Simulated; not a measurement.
# ReCaBa2O6, LDA +U: a self-consistent calculation at fixed positions

Program: an electronic-structure code (development build), plane waves with its own PAW datasets. The cell is a known structure type with other elements put in, at an estimated volume. It was generated, and needn't be a real material.

## Input

Lengths are in Å, energies in eV and positions fractional. Keys for the starting density, mixing and convergence are left out.

```yaml
crystal:
  lattice:
    - [0.0, 4.19969721, 4.19969721]
    - [4.19969721, 0.0, 4.19969721]
    - [4.19969721, 4.19969721, 0.0]
  atoms:
    - { symbol: Re, position: [0.0, 0.0, 0.0], spin: 1.0 }
    - { symbol: Ca, position: [0.5, 0.5, 0.5] }
    - { symbol: Ba, position: [0.25, 0.25, 0.25] }
    - { symbol: Ba, position: [0.75, 0.75, 0.75] }
    - { symbol: O, position: [0.771448141, 0.228551859, 0.228551859] }
    - { symbol: O, position: [0.228551859, 0.771448141, 0.771448141] }
    - { symbol: O, position: [0.228551859, 0.771448141, 0.228551859] }
    - { symbol: O, position: [0.771448141, 0.228551859, 0.771448141] }
    - { symbol: O, position: [0.228551859, 0.228551859, 0.771448141] }
    - { symbol: O, position: [0.771448141, 0.771448141, 0.228551859] }
kpoints:
  mp_grid: { grid: [4, 4, 4], shift: [0.0, 0.0, 0.0] }
magnetization:
  spin_polarized: true
scf:
  occupations: { method: fermi_dirac, width: 0.0159 }
hamiltonian:
  pseudopotentials: { kind: paw }
  xc: lda
  hubbard:
    projectors: all-electron-ortho-atomic
    sites: [{ species: Re, l: d, u_eff: 3.67 }]
basis:
  ecutwfc: 420
```

## Result

- Free energy: -27278.0356 eV per cell, -2727.8036 eV per atom (its zero depends on the PAW datasets)
- Energy extrapolated to zero smearing: -27278.0356 eV per cell
- Valence electrons: 81
- k-points at the start of the run: 36 (the crystal's symmetry wasn't imposed)
- Spin: collinear
- Total spin moment of the cell: about 1.0 μB

Electrons near each atom are the smooth valence density's integral over a sphere (radii in Å: Re 1.40, Ca 1.40, Ba 1.40, O 0.95). The spheres may overlap, only waves up to 11 Å⁻¹ are summed, and the values aren't ionic charges. The spin moments are the program's own, from other spheres that don't overlap.

| Atom | Electrons | Spin moment, μB |
|---|---|---|
| Re 1 | 14.70 | 0.45 |
| Ca 2 | 8.82 | 0.01 |
| Ba 3 | 7.33 | 0.01 |
| Ba 4 | 7.33 | 0.01 |
| O 5 | 5.69 | 0.01 |
| O 6 | 5.69 | 0.01 |
| O 7 | 5.69 | 0.01 |
| O 8 | 5.69 | 0.01 |
| O 9 | 5.69 | 0.01 |
| O 10 | 5.69 | 0.01 |

Eigenvalues of the Hubbard occupation matrices (spin up; spin down):

- Re 1 5d: 0.44 0.44 0.47 0.47 0.93; 0.35 0.40 0.40 0.43 0.43

Long-wave Fourier components of the smooth valence density, as the integral over the cell of the density times exp(-iG·r), in electrons:

| h k l | d, Å | Re | Im |
|---|---|---|---|
| 0 0 1 | 4.849 | 8.06 | 0.00 |
| 0 1 0 | 4.849 | 8.05 | 0.00 |
| 1 0 0 | 4.849 | 8.06 | 0.00 |
| 1 1 1 | 4.849 | 8.06 | 0.00 |
| 0 1 1 | 4.200 | 17.5 | 0.00 |
| 1 0 1 | 4.200 | 17.5 | 0.00 |
| 1 1 0 | 4.200 | 17.5 | 0.00 |
| 0 1 -1 | 2.970 | 11.8 | 0.00 |
| 1 0 -1 | 2.970 | 11.9 | 0.00 |
| 1 1 2 | 2.970 | 11.9 | 0.00 |
| 1 2 1 | 2.970 | 11.8 | 0.00 |
| 1 -1 0 | 2.970 | 11.8 | 0.00 |
| 2 1 1 | 2.970 | 11.9 | 0.00 |
| 0 1 2 | 2.533 | 0.75 | 0.00 |

This state isn't known to be the ground state.
